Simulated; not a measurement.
# CdCa2C2, r2SCAN: a self-consistent calculation at fixed positions

Program: an electronic-structure code (development build), plane waves with its own PAW datasets. The cell is a known structure type with other elements put in, at an estimated volume. It was generated, and needn't be a real material.

## Input

Lengths are in Å, energies in eV and positions fractional. Keys for the starting density, mixing and convergence are left out.

```yaml
crystal:
  lattice:
    - [0.0, 3.726064, 0.0]
    - [3.726064, 0.0, 0.0]
    - [1.863032, 1.863032, -6.580945]
  atoms:
    - { symbol: Cd, position: [0.0, 0.0, 0.0] }
    - { symbol: Ca, position: [0.336, 0.336, 0.328] }
    - { symbol: Ca, position: [0.664, 0.664, 0.672] }
    - { symbol: C, position: [0.1455, 0.1455, 0.709] }
    - { symbol: C, position: [0.8545, 0.8545, 0.291] }
kpoints:
  mp_grid: { grid: [5, 5, 3], shift: [0.0, 0.0, 0.5] }
magnetization:
  spin_polarized: false
scf:
  occupations: { method: fermi_dirac }
  lower_state_search: "off"
hamiltonian:
  pseudopotentials: { kind: paw }
  xc: r2scan
basis:
  ecutwfc: 500
```

## Result

- Free energy: -12411.4889 eV per cell, -2482.2978 eV per atom (its zero depends on the PAW datasets)
- Energy extrapolated to zero smearing: -12411.4231 eV per cell
- Valence electrons: 48
- k-points at the start of the run: 24
- Spin: not polarised

Electrons near each atom are the smooth valence density's integral over a sphere (radii in Å: Cd 1.40, Ca 1.40, C 1.06). The spheres may overlap, only waves up to 11 Å⁻¹ are summed, and the values aren't ionic charges.

| Atom | Electrons |
|---|---|
| Cd 1 | 19.46 |
| Ca 2 | 8.54 |
| Ca 3 | 8.54 |
| C 4 | 3.67 |
| C 5 | 3.67 |

Long-wave Fourier components of the smooth valence density, as its integral over the cell times exp(-iG·r), in electrons:

| h k l | d, Å | Re | Im |
|---|---|---|---|
| 0 0 1 | 6.581 | 8.13 | 0.00 |
| 0 1 0 | 3.585 | 11.9 | 0.00 |
| 0 1 1 | 3.585 | 11.9 | 0.00 |
| 1 0 0 | 3.585 | 11.9 | 0.00 |
| 1 0 1 | 3.585 | 11.9 | 0.00 |
| 0 0 2 | 3.291 | 2.76 | 0.00 |
| 0 1 2 | 2.840 | 19.5 | 0.00 |
| 0 1 -1 | 2.840 | 19.5 | 0.00 |
| 1 0 2 | 2.840 | 19.5 | 0.00 |
| 1 0 -1 | 2.840 | 19.5 | 0.00 |
| 1 1 1 | 2.635 | 26.2 | 0.00 |
| 1 -1 0 | 2.635 | 26.2 | 0.00 |
| 1 1 0 | 2.446 | 6.01 | 0.00 |
| 1 1 2 | 2.446 | 6.01 | 0.00 |

This state isn't known to be the ground state.
